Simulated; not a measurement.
# NTa, r2SCAN0: a self-consistent calculation at fixed positions

Program: an electronic-structure code (development build), plane waves with its own PAW datasets. The cell is a known structure type with other elements put in, then strained and with its atoms displaced. It was generated, and needn't be a real material.

## Input

Lengths are in Å, energies in eV and positions fractional. Keys for the starting density, mixing and convergence are left out.

```yaml
crystal:
  lattice:
    - [-0.054498, 2.276655, 2.312705]
    - [2.238053, -0.02587, 2.284077]
    - [2.196989, 2.206963, 0.015194]
  atoms:
    - { symbol: "N", position: [0.997178, 0.996782, 0.987257] }
    - { symbol: Ta, position: [0.479946, 0.535256, 0.496059] }
kpoints:
  mp_grid: { grid: [4, 4, 4], shift: [0, 0, 0] }
magnetization:
  spin_polarized: false
scf:
  occupations: { method: gaussian, width: 0.0364 }
hamiltonian:
  pseudopotentials: { kind: paw }
  xc: r2scan0
basis:
  ecutwfc: 500
```

## Result

The hybrid ran on the mesh above. Its free energy and density were then corrected to a 7×7×7 mesh, by adding the change that an r2SCAN run showed between the two meshes.

- Free energy: -10326.0448 eV per cell, -5163.0224 eV per atom (its zero depends on the PAW datasets)
- Valence electrons: 18
- k-points at the start of the run: 36
- Spin: not polarised

Electrons near each atom are the smooth valence density's integral over a sphere (radii in Å: N 1.02, Ta 1.40). The spheres may overlap, only waves up to 11 Å⁻¹ are summed, and the values aren't ionic charges.

| Atom | Electrons |
|---|---|
| N 1 | 5.05 |
| Ta 2 | 11.31 |

Long-wave Fourier components of the smooth valence density, as its integral over the cell times exp(-iG·r), in electrons:

| h k l | d, Å | Re | Im |
|---|---|---|---|
| 1 0 0 | 2.672 | -2.50 | -0.67 |
| 0 1 0 | 2.628 | -2.32 | 1.30 |
| 1 1 1 | 2.587 | -2.38 | 0.75 |
| 0 0 1 | 2.564 | -2.34 | 0.11 |
| 1 1 0 | 2.290 | 6.97 | -0.33 |
| 1 0 1 | 2.253 | 6.73 | 0.89 |
| 0 1 1 | 2.243 | 6.63 | -0.59 |
| 1 -1 0 | 1.624 | 3.21 | 0.66 |
| 2 1 1 | 1.622 | 3.33 | 0.29 |
| 1 0 -1 | 1.607 | 3.21 | 0.11 |
| 1 2 1 | 1.598 | 3.08 | -0.36 |
| 0 1 -1 | 1.591 | 3.08 | -0.53 |
| 1 1 2 | 1.557 | 2.88 | 0.16 |
| 2 1 0 | 1.391 | -0.37 | -0.01 |

This state isn't known to be the ground state.
